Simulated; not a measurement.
# BSb, PBE: a self-consistent calculation at fixed positions

Program: an electronic-structure code (development build), plane waves with its own PAW datasets. The cell is a known structure type with other elements put in, at an estimated volume. It was generated, and needn't be a real material.

## Input

Lengths are in Å, energies in eV and positions fractional. Keys for the starting density, mixing and convergence are left out.

```yaml
crystal:
  lattice:
    - [0.0, 2.575793, 2.575793]
    - [2.575793, 0.0, 2.575793]
    - [2.575793, 2.575793, 0.0]
  atoms:
    - { symbol: B, position: [0.0, 0.0, 0.0] }
    - { symbol: Sb, position: [0.25, 0.25, 0.25] }
kpoints:
  mp_grid: { grid: [6, 6, 6], shift: [0.0, 0.0, 0.0] }
magnetization:
  spin_polarized: false
scf:
  occupations: { method: fermi_dirac }
  lower_state_search: "off"
hamiltonian:
  pseudopotentials: { kind: paw }
  xc: pbe
basis:
  ecutwfc: 420
```

## Result

- Free energy: -6639.6022 eV per cell, -3319.8011 eV per atom (its zero depends on the PAW datasets)
- Energy extrapolated to zero smearing: -6639.6017 eV per cell
- Valence electrons: 18
- k-points at the start of the run: 16
- Spin: not polarised

Electrons near each atom are the smooth valence density's integral over a sphere (radii in Å: B 1.15, Sb 1.40). The spheres may overlap, only waves up to 11 Å⁻¹ are summed, and the values aren't ionic charges.

| Atom | Electrons |
|---|---|
| B 1 | 2.97 |
| Sb 2 | 13.45 |

Long-wave Fourier components of the smooth valence density, as the integral over the cell of the density times exp(-iG·r), in electrons:

| h k l | d, Å | Re | Im |
|---|---|---|---|
| 0 1 0 | 2.974 | 1.48 | -8.82 |
| 1 0 0 | 2.974 | 1.48 | -8.82 |
| 0 0 1 | 2.974 | 1.48 | -8.82 |
| 1 1 1 | 2.974 | 1.48 | 8.82 |
| 0 1 1 | 2.576 | -6.69 | 0.00 |
| 1 0 1 | 2.576 | -6.69 | 0.00 |
| 1 1 0 | 2.576 | -6.69 | 0.00 |
| 1 -1 0 | 1.821 | 5.48 | 0.00 |
| 0 1 -1 | 1.821 | 5.48 | 0.00 |
| 1 0 -1 | 1.821 | 5.48 | 0.00 |
| 1 2 1 | 1.821 | 5.48 | 0.00 |
| 2 1 1 | 1.821 | 5.48 | 0.00 |
| 1 1 2 | 1.821 | 5.48 | 0.00 |
| 0 2 1 | 1.553 | 0.02 | 4.11 |

This state isn't known to be the ground state.
